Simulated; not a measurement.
# Hg4Ge4S4Cu4, r2SCAN: a self-consistent calculation at fixed positions

Program: an electronic-structure code (development build), plane waves with its own PAW datasets. The cell is a known structure type with other elements put in, at an estimated volume. It was generated, and needn't be a real material.

## Input

Lengths are in Å, energies in eV and positions fractional. Keys for the starting density, mixing and convergence are left out.

```yaml
crystal:
  lattice:
    - [9.438861, 0.0, 0.0]
    - [0.0, 8.660682, 0.0]
    - [0.0, 0.0, 3.902305]
  atoms:
    - { symbol: Hg, position: [0.25, 0.22347, 0.5] }
    - { symbol: Hg, position: [0.75, 0.77653, 0.5] }
    - { symbol: Ge, position: [0.25, 0.9779, 0.0] }
    - { symbol: Ge, position: [0.75, 0.0221, 0.0] }
    - { symbol: Hg, position: [0.5, 0.5, 0.5] }
    - { symbol: Hg, position: [0.0, 0.5, 0.5] }
    - { symbol: S, position: [0.4852, 0.2428, 0.5] }
    - { symbol: S, position: [0.5148, 0.7572, 0.5] }
    - { symbol: S, position: [0.9852, 0.7572, 0.5] }
    - { symbol: S, position: [0.0148, 0.2428, 0.5] }
    - { symbol: Ge, position: [0.25, 0.5371, 0.0] }
    - { symbol: Ge, position: [0.75, 0.4629, 0.0] }
    - { symbol: Cu, position: [0.5758, 0.2064, 0.0] }
    - { symbol: Cu, position: [0.4242, 0.7936, 0.0] }
    - { symbol: Cu, position: [0.0758, 0.7936, 0.0] }
    - { symbol: Cu, position: [0.9242, 0.2064, 0.0] }
kpoints:
  mp_grid: { grid: [2, 2, 5], shift: [0.5, 0.0, 0.5] }
magnetization:
  spin_polarized: false
scf:
  occupations: { method: gaussian, width: 0.0199 }
  lower_state_search: "off"
hamiltonian:
  pseudopotentials: { kind: paw }
  xc: r2scan
basis:
  ecutwfc: 500
```

## Result

- Free energy: -102662.1979 eV per cell, -6416.3874 eV per atom (its zero depends on the PAW datasets)
- Energy extrapolated to zero smearing: -102662.1962 eV per cell
- Valence electrons: 236
- k-points at the start of the run: 6
- Spin: not polarised

Electrons near each atom are the smooth valence density's integral over a sphere (radii in Å: Hg 1.40, Ge 1.40, S 1.32, Cu 1.40). The spheres may overlap, only waves up to 11 Å⁻¹ are summed, and the values aren't ionic charges.

| Atom | Electrons |
|---|---|
| Hg 1 | 18.95 |
| Hg 2 | 18.95 |
| Ge 3 | 12.87 |
| Ge 4 | 12.87 |
| Hg 5 | 18.93 |
| Hg 6 | 18.93 |
| S 7 | 5.89 |
| S 8 | 5.89 |
| S 9 | 5.89 |
| S 10 | 5.89 |
| Ge 11 | 12.64 |
| Ge 12 | 12.64 |
| Cu 13 | 18.95 |
| Cu 14 | 18.95 |
| Cu 15 | 18.95 |
| Cu 16 | 18.95 |

Long-wave Fourier components of the smooth valence density, as its integral over the cell times exp(-iG·r), in electrons:

| h k l | d, Å | Re | Im |
|---|---|---|---|
| 0 1 0 | 8.661 | -9.93 | 0.00 |
| 1 1 0 | 6.381 | 3.88 | 0.00 |
| 1 -1 0 | 6.381 | -3.88 | 0.00 |
| 2 0 0 | 4.719 | 8.74 | 0.00 |
| 0 2 0 | 4.330 | -28.1 | 0.00 |
| 2 1 0 | 4.144 | -25.1 | 0.00 |
| 2 -1 0 | 4.144 | -25.1 | 0.00 |
| 1 2 0 | 3.936 | 1.69 | 0.00 |
| 1 -2 0 | 3.936 | -1.69 | 0.00 |
| 0 0 1 | 3.902 | 34.1 | 0.00 |
| 0 1 1 | 3.558 | 40.2 | 0.00 |
| 0 1 -1 | 3.558 | 40.2 | 0.00 |
| 1 1 1 | 3.329 | 62.1 | 0.00 |
| 1 1 -1 | 3.329 | 62.1 | 0.00 |

This state isn't known to be the ground state.
